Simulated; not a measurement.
# Ni2GaSc, a composed functional: a self-consistent calculation at fixed positions

Program: an electronic-structure code (development build), plane waves with its own PAW datasets. The cell is a known structure type with other elements put in, at an estimated volume. It was generated, and needn't be a real material.

## Input

Lengths are in Å, energies in eV and positions fractional. Keys for the starting density, mixing and convergence are left out.

```yaml
crystal:
  lattice:
    - [0.0, 3.004232, 3.004232]
    - [3.004232, 0.0, 3.004232]
    - [3.004232, 3.004232, 0.0]
  atoms:
    - { symbol: Ni, position: [0.25, 0.25, 0.25] }
    - { symbol: Ni, position: [0.75, 0.75, 0.75] }
    - { symbol: Ga, position: [0.0, 0.0, 0.0] }
    - { symbol: Sc, position: [0.5, 0.5, 0.5] }
kpoints:
  mp_grid: { grid: [3, 3, 3], shift: [0, 0, 0] }
magnetization:
  spin_polarized: false
scf:
  occupations: { method: fermi_dirac, width: 0.0633 }
hamiltonian:
  pseudopotentials: { kind: paw }
  xc:
    exchange: pbe
    correlation: pbe
    exx: { coeff: 0.24, omega: 0.254 }
basis:
  ecutwfc: 420
```

## Result

The hybrid ran on the mesh above. Its free energy and density were then corrected to a 5×5×5 mesh, by adding the change that a PBE run showed between the two meshes.

- Free energy: -17597.2438 eV per cell, -4399.3109 eV per atom (its zero depends on the PAW datasets)
- Valence electrons: 60
- k-points at the start of the run: 4
- Spin: not polarised

Electrons near each atom are the smooth valence density's integral over a sphere (radii in Å: Ni 1.38, Ga 1.40, Sc 1.40). The spheres may overlap, only waves up to 11 Å⁻¹ are summed, and the values aren't ionic charges.

| Atom | Electrons |
|---|---|
| Ni 1 | 17.88 |
| Ni 2 | 17.88 |
| Ga 3 | 12.38 |
| Sc 4 | 9.83 |

Long-wave Fourier components of the smooth valence density, as its integral over the cell times exp(-iG·r), in electrons:

| h k l | d, Å | Re | Im |
|---|---|---|---|
| 0 0 1 | 3.469 | 2.75 | 0.00 |
| 0 1 0 | 3.469 | 2.75 | 0.00 |
| 1 0 0 | 3.469 | 2.75 | 0.00 |
| 1 1 1 | 3.469 | 2.75 | 0.00 |
| 0 1 1 | 3.004 | -12.0 | 0.00 |
| 1 0 1 | 3.004 | -12.0 | 0.00 |
| 1 1 0 | 3.004 | -12.0 | 0.00 |
| 0 1 -1 | 2.124 | 33.7 | 0.00 |
| 1 0 -1 | 2.124 | 33.7 | 0.00 |
| 1 1 2 | 2.124 | 33.7 | 0.00 |
| 1 2 1 | 2.124 | 33.7 | 0.00 |
| 1 -1 0 | 2.124 | 33.7 | 0.00 |
| 2 1 1 | 2.124 | 33.7 | 0.00 |
| 0 1 2 | 1.812 | 2.91 | 0.00 |

This state isn't known to be the ground state.
